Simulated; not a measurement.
# CdGe2Te4, r2SCAN: a self-consistent calculation at fixed positions

Program: an electronic-structure code (development build), plane waves with its own PAW datasets. The cell is a known structure type with other elements put in, then strained and with its atoms displaced. It was generated, and needn't be a real material.

## Input

Lengths are in Å, energies in eV and positions fractional. Keys for the starting density, mixing and convergence are left out.

```yaml
crystal:
  lattice:
    - [0.073518, 6.003317, 0.000817]
    - [6.047192, 0.073518, 0.031648]
    - [3.02873, 3.037602, -5.98038]
  atoms:
    - { symbol: Cd, position: [0.974742, 0.014537, 0.981456] }
    - { symbol: Ge, position: [0.477051, 0.565694, 0.987795] }
    - { symbol: Ge, position: [0.743808, 0.253701, 0.524044] }
    - { symbol: Te, position: [0.390946, 0.325293, 0.801084] }
    - { symbol: Te, position: [0.617272, 0.128547, 0.228752] }
    - { symbol: Te, position: [0.857371, 0.864037, 0.744786] }
    - { symbol: Te, position: [0.09604, 0.641628, 0.239937] }
kpoints:
  mp_grid: { grid: [4, 4, 3], shift: [0.0, 0.5, 0.5] }
magnetization:
  spin_polarized: false
scf:
  occupations: { method: fermi_dirac }
  lower_state_search: "off"
hamiltonian:
  pseudopotentials: { kind: paw }
  xc: r2scan
basis:
  ecutwfc: 500
```

## Result

- Free energy: -44850.6679 eV per cell, -6407.2383 eV per atom (its zero depends on the PAW datasets)
- Energy extrapolated to zero smearing: -44850.5954 eV per cell
- Valence electrons: 112
- k-points at the start of the run: 24
- Spin: not polarised

Electrons near each atom are the smooth valence density's integral over a sphere (radii in Å: Cd 1.40, Ge 1.40, Te 1.40). The spheres may overlap, only waves up to 11 Å⁻¹ are summed, and the values aren't ionic charges.

| Atom | Electrons |
|---|---|
| Cd 1 | 19.12 |
| Ge 2 | 13.14 |
| Ge 3 | 13.03 |
| Te 4 | 14.34 |
| Te 5 | 14.17 |
| Te 6 | 14.33 |
| Te 7 | 14.30 |

Long-wave Fourier components of the smooth valence density, as its integral over the cell times exp(-iG·r), in electrons:

| h k l | d, Å | Re | Im |
|---|---|---|---|
| 0 0 1 | 5.996 | 24.3 | 4.24 |
| 0 1 0 | 5.421 | 9.39 | -9.95 |
| 0 1 1 | 5.376 | 8.47 | 13.8 |
| 1 0 0 | 5.367 | 3.70 | 16.4 |
| 1 0 1 | 5.367 | -1.62 | -14.8 |
| 1 1 1 | 4.312 | 15.7 | 4.67 |
| 1 -1 0 | 4.208 | 13.2 | 0.73 |
| 1 1 0 | 3.514 | 30.1 | 40.6 |
| 1 1 2 | 3.489 | 37.8 | -40.1 |
| 1 -1 1 | 3.457 | 32.8 | 48.9 |
| 1 -1 -1 | 3.433 | 34.6 | -32.8 |
| 0 1 -1 | 3.351 | 1.13 | 6.54 |
| 1 0 -1 | 3.327 | 3.80 | -9.63 |
| 1 0 2 | 3.327 | 10.5 | 4.37 |

This state isn't known to be the ground state.
